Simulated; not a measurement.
# Ni3Ho3Ga3, PBE: a self-consistent calculation at fixed positions

Program: an electronic-structure code (development build), plane waves with its own PAW datasets. The cell is a known structure type with other elements put in, at an estimated volume. It was generated, and needn't be a real material.

## Input

Lengths are in Å, energies in eV and positions fractional. Keys for the starting density, mixing and convergence are left out.

```yaml
crystal:
  lattice:
    - [3.52239773, 6.10096914, 0.0]
    - [-3.52239773, 6.10096914, 0.0]
    - [0.0, 0.0, 4.29355008]
  atoms:
    - { symbol: Ni, position: [0.2433, 0.7567, 0.5], spin: 2.0 }
    - { symbol: Ni, position: [0.7567, 0.0, 0.5], spin: -2.0 }
    - { symbol: Ni, position: [0.0, 0.2433, 0.5], spin: 2.0 }
    - { symbol: Ho, position: [0.57157, 0.42843, 0.0], spin: -4.0 }
    - { symbol: Ho, position: [0.42843, 0.0, 0.0], spin: 4.0 }
    - { symbol: Ho, position: [0.0, 0.57157, 0.0], spin: -4.0 }
    - { symbol: Ga, position: [0.6667, 0.6666, 0.5] }
    - { symbol: Ga, position: [0.3333, 0.3334, 0.5] }
    - { symbol: Ga, position: [0.0, 0.0, 0.0] }
kpoints:
  mp_grid: { grid: [3, 3, 4], shift: [0.0, 0.0, 0.0] }
magnetization:
  spin_polarized: true
scf:
  occupations: { method: fermi_dirac }
hamiltonian:
  pseudopotentials: { kind: paw }
  xc: pbe
basis:
  ecutwfc: 420
```

## Result

- Free energy: -62829.6472 eV per cell, -6981.0719 eV per atom (its zero depends on the PAW datasets)
- Energy extrapolated to zero smearing: -62829.4363 eV per cell
- Valence electrons: 156
- k-points at the start of the run: 12
- Spin: collinear
- Total spin moment of the cell: about -3.6 μB

Electrons near each atom are the smooth valence density's integral over a sphere (radii in Å: Ni 1.38, Ho 1.40, Ga 1.40). The spheres may overlap, only waves up to 11 Å⁻¹ are summed, and the values aren't ionic charges. The spin moments are the program's own, from other spheres that don't overlap.

| Atom | Electrons | Spin moment, μB |
|---|---|---|
| Ni 1 | 17.30 | 0.00 |
| Ni 2 | 17.30 | 0.02 |
| Ni 3 | 17.30 | 0.00 |
| Ho 4 | 18.84 | -3.63 |
| Ho 5 | 18.84 | 3.64 |
| Ho 6 | 18.84 | -3.63 |
| Ga 7 | 12.11 | 0.00 |
| Ga 8 | 12.11 | 0.00 |
| Ga 9 | 11.93 | 0.00 |

Long-wave Fourier components of the smooth valence density, as the integral over the cell of the density times exp(-iG·r), in electrons:

| h k l | d, Å | Re | Im |
|---|---|---|---|
| 0 1 0 | 6.101 | 3.32 | 0.00 |
| 1 1 0 | 6.101 | 3.34 | 0.00 |
| 1 0 0 | 6.101 | 3.34 | 0.00 |
| 0 0 1 | 4.294 | -8.23 | 0.00 |
| 1 2 0 | 3.522 | -1.25 | 3.42 |
| 1 -1 0 | 3.522 | -1.25 | 3.42 |
| 2 1 0 | 3.522 | -1.25 | -3.42 |
| 0 1 1 | 3.511 | -8.01 | 0.00 |
| 0 1 -1 | 3.511 | -8.01 | 0.00 |
| 1 1 1 | 3.511 | -8.02 | 0.00 |
| 1 1 -1 | 3.511 | -8.02 | 0.00 |
| 1 0 1 | 3.511 | -8.02 | 0.00 |
| 1 0 -1 | 3.511 | -8.02 | 0.00 |
| 0 2 0 | 3.050 | 16.9 | 0.00 |

This state isn't known to be the ground state. An open f shell has many self-consistent states, and a run often ends in a higher one.
